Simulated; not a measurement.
# Te2OsSc6, PBE: a self-consistent calculation at fixed positions

Program: an electronic-structure code (development build), plane waves with its own PAW datasets. The cell is strained, with displaced atoms. It was generated, and needn't be a real material.

## Input

Lengths are in Å, energies in eV and positions fractional. Keys for the starting density, mixing and convergence are left out.

```yaml
crystal:
  lattice:
    - [7.501298, 0.130136, -0.110923]
    - [-3.637948, 6.88262, 0.069587]
    - [-0.056196, 0.008263, 3.989338]
  atoms:
    - { symbol: Te, position: [0.351314, 0.694357, 0.031] }
    - { symbol: Te, position: [0.663992, 0.329244, 0.022709] }
    - { symbol: Os, position: [0.97879, 0.005325, 0.498192] }
    - { symbol: Sc, position: [0.601977, 0.016664, 0.501975] }
    - { symbol: Sc, position: [0.388289, 0.380189, 0.508623] }
    - { symbol: Sc, position: [0.993806, 0.612782, 0.566201] }
    - { symbol: Sc, position: [0.225559, 0.004321, 0.012315] }
    - { symbol: Sc, position: [0.758664, 0.75713, 0.985868] }
    - { symbol: Sc, position: [0.979611, 0.231241, 0.000166] }
kpoints:
  mp_grid: { grid: [3, 3, 5], shift: [0.0, 0.0, 0.0] }
magnetization:
  spin_polarized: false
scf:
  occupations: { method: fermi_dirac }
  lower_state_search: "off"
hamiltonian:
  pseudopotentials: { kind: paw }
  xc: pbe
basis:
  ecutwfc: 420
```

## Result

- Free energy: -38165.1925 eV per cell, -4240.5769 eV per atom (its zero depends on the PAW datasets)
- Energy extrapolated to zero smearing: -38165.0291 eV per cell
- Valence electrons: 114
- k-points at the start of the run: 23
- Spin: not polarised

Electrons near each atom are the smooth valence density's integral over a sphere (radii in Å: Te 1.40, Os 1.40, Sc 1.40). The spheres may overlap, only waves up to 11 Å⁻¹ are summed, and the values aren't ionic charges.

| Atom | Electrons |
|---|---|
| Te 1 | 14.23 |
| Te 2 | 14.28 |
| Os 3 | 14.88 |
| Sc 4 | 9.51 |
| Sc 5 | 9.42 |
| Sc 6 | 9.43 |
| Sc 7 | 9.65 |
| Sc 8 | 9.63 |
| Sc 9 | 9.70 |

Long-wave Fourier components of the smooth valence density, as its integral over the cell times exp(-iG·r), in electrons:

| h k l | d, Å | Re | Im |
|---|---|---|---|
| 0 1 0 | 6.945 | 9.29 | -1.15 |
| 1 0 0 | 6.691 | 4.67 | 3.90 |
| 1 -1 0 | 6.506 | 4.72 | -0.07 |
| 1 1 0 | 4.000 | 18.4 | 1.67 |
| 0 0 1 | 3.988 | 11.8 | -0.28 |
| 1 -2 0 | 3.881 | 16.4 | 6.50 |
| 2 -1 0 | 3.748 | 16.8 | -1.47 |
| 0 2 0 | 3.472 | -2.03 | -1.50 |
| 0 1 1 | 3.466 | -9.38 | 0.52 |
| 1 0 -1 | 3.462 | -7.31 | -4.06 |
| 0 1 -1 | 3.451 | -6.07 | 3.69 |
| 1 -1 -1 | 3.442 | -11.0 | -1.38 |
| 1 0 1 | 3.391 | -9.95 | 4.53 |
| 1 -1 1 | 3.359 | -7.21 | -0.34 |

This state isn't known to be the ground state.
